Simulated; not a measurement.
# EuF2, revPBE: a self-consistent calculation at fixed positions

Program: an electronic-structure code (development build), plane waves with its own PAW datasets. The cell is a known structure type with other elements put in, at an estimated volume. It was generated, and needn't be a real material.

## Input

Lengths are in Å, energies in eV and positions fractional. Keys for the starting density, mixing and convergence are left out.

```yaml
crystal:
  lattice:
    - [0.0, 3.008205, 3.008205]
    - [3.008205, 0.0, 3.008205]
    - [3.008205, 3.008205, 0.0]
  atoms:
    - { symbol: Eu, position: [0.0, 0.0, 0.0] }
    - { symbol: F, position: [0.25, 0.25, 0.25] }
    - { symbol: F, position: [0.75, 0.75, 0.75] }
kpoints:
  mp_grid: { grid: [5, 5, 5], shift: [0.0, 0.0, 0.0] }
magnetization:
  spin_polarized: false
scf:
  occupations: { method: fermi_dirac, width: 0.0104 }
  lower_state_search: "off"
hamiltonian:
  pseudopotentials: { kind: paw }
  xc: revpbe
basis:
  ecutwfc: 420
```

## Result

- Free energy: -10391.9619 eV per cell, -3463.9873 eV per atom (its zero depends on the PAW datasets)
- Energy extrapolated to zero smearing: -10391.9590 eV per cell
- Valence electrons: 31
- k-points at the start of the run: 10
- Spin: not polarised

Electrons near each atom are the smooth valence density's integral over a sphere (radii in Å: Eu 1.40, F 0.96). The spheres may overlap, only waves up to 11 Å⁻¹ are summed, and the values aren't ionic charges.

| Atom | Electrons |
|---|---|
| Eu 1 | 14.74 |
| F 2 | 6.70 |
| F 3 | 6.70 |

Long-wave Fourier components of the smooth valence density, as its integral over the cell times exp(-iG·r), in electrons:

| h k l | d, Å | Re | Im |
|---|---|---|---|
| 0 0 1 | 3.474 | 11.0 | 0.00 |
| 0 1 0 | 3.474 | 11.0 | 0.00 |
| 1 0 0 | 3.474 | 11.0 | 0.00 |
| 1 1 1 | 3.474 | 11.0 | 0.00 |
| 0 1 1 | 3.008 | -1.29 | 0.00 |
| 1 0 1 | 3.008 | -1.29 | 0.00 |
| 1 1 0 | 3.008 | -1.29 | 0.00 |
| 0 1 -1 | 2.127 | 15.2 | 0.00 |
| 1 0 -1 | 2.127 | 15.2 | 0.00 |
| 1 1 2 | 2.127 | 15.2 | 0.00 |
| 1 2 1 | 2.127 | 15.2 | 0.00 |
| 1 -1 0 | 2.127 | 15.2 | 0.00 |
| 2 1 1 | 2.127 | 15.2 | 0.00 |
| 0 1 2 | 1.814 | 5.10 | 0.00 |

A later search on this cell and these settings reached a state 19 meV per atom lower, so the state above isn't the ground state.
